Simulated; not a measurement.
# SiMg2, r2SCAN: a self-consistent calculation at fixed positions

Program: an electronic-structure code (development build), plane waves with its own PAW datasets. The cell matches entry 1538127 of the Crystallography Open Database, at 1.009 times its volume per atom.

## Input

Lengths are in Å, energies in eV and positions fractional. Keys for the starting density, mixing and convergence are left out.

```yaml
crystal:
  lattice:
    - [0.0, 3.178573, 3.178573]
    - [3.178573, 0.0, 3.178573]
    - [3.178573, 3.178573, 0.0]
  atoms:
    - { symbol: Si, position: [0.0, 0.0, 0.0] }
    - { symbol: Mg, position: [0.25, 0.25, 0.25] }
    - { symbol: Mg, position: [0.75, 0.75, 0.75] }
kpoints:
  mp_grid: { grid: [5, 5, 5], shift: [0.0, 0.0, 0.0] }
magnetization:
  spin_polarized: false
scf:
  occupations: { method: fermi_dirac, width: 0.0699 }
  lower_state_search: "off"
hamiltonian:
  pseudopotentials: { kind: paw }
  xc: r2scan
basis:
  ecutwfc: 500
```

## Result

- Free energy: -4492.4433 eV per cell, -1497.4811 eV per atom (its zero depends on the PAW datasets)
- Energy extrapolated to zero smearing: -4492.4431 eV per cell
- Valence electrons: 24
- k-points at the start of the run: 10
- Spin: not polarised

Electrons near each atom are the smooth valence density's integral over a sphere (radii in Å: Si 1.40, Mg 1.40). The spheres may overlap, only waves up to 11 Å⁻¹ are summed, and the values aren't ionic charges.

| Atom | Electrons |
|---|---|
| Si 1 | 3.39 |
| Mg 2 | 8.94 |
| Mg 3 | 8.94 |

Long-wave Fourier components of the smooth valence density, as its integral over the cell times exp(-iG·r), in electrons:

| h k l | d, Å | Re | Im |
|---|---|---|---|
| 0 1 0 | 3.670 | 1.85 | 0.00 |
| 1 0 0 | 3.670 | 1.85 | 0.00 |
| 1 1 1 | 3.670 | 1.85 | 0.00 |
| 0 0 1 | 3.670 | 1.85 | 0.00 |
| 0 1 1 | 3.179 | -13.2 | 0.00 |
| 1 0 1 | 3.179 | -13.2 | 0.00 |
| 1 1 0 | 3.179 | -13.2 | 0.00 |
| 1 1 2 | 2.248 | 12.5 | 0.00 |
| 1 -1 0 | 2.248 | 12.5 | 0.00 |
| 0 1 -1 | 2.248 | 12.5 | 0.00 |
| 1 0 -1 | 2.248 | 12.5 | 0.00 |
| 1 2 1 | 2.248 | 12.5 | 0.00 |
| 2 1 1 | 2.248 | 12.5 | 0.00 |
| 0 2 1 | 1.917 | -0.17 | 0.00 |

This state isn't known to be the ground state.
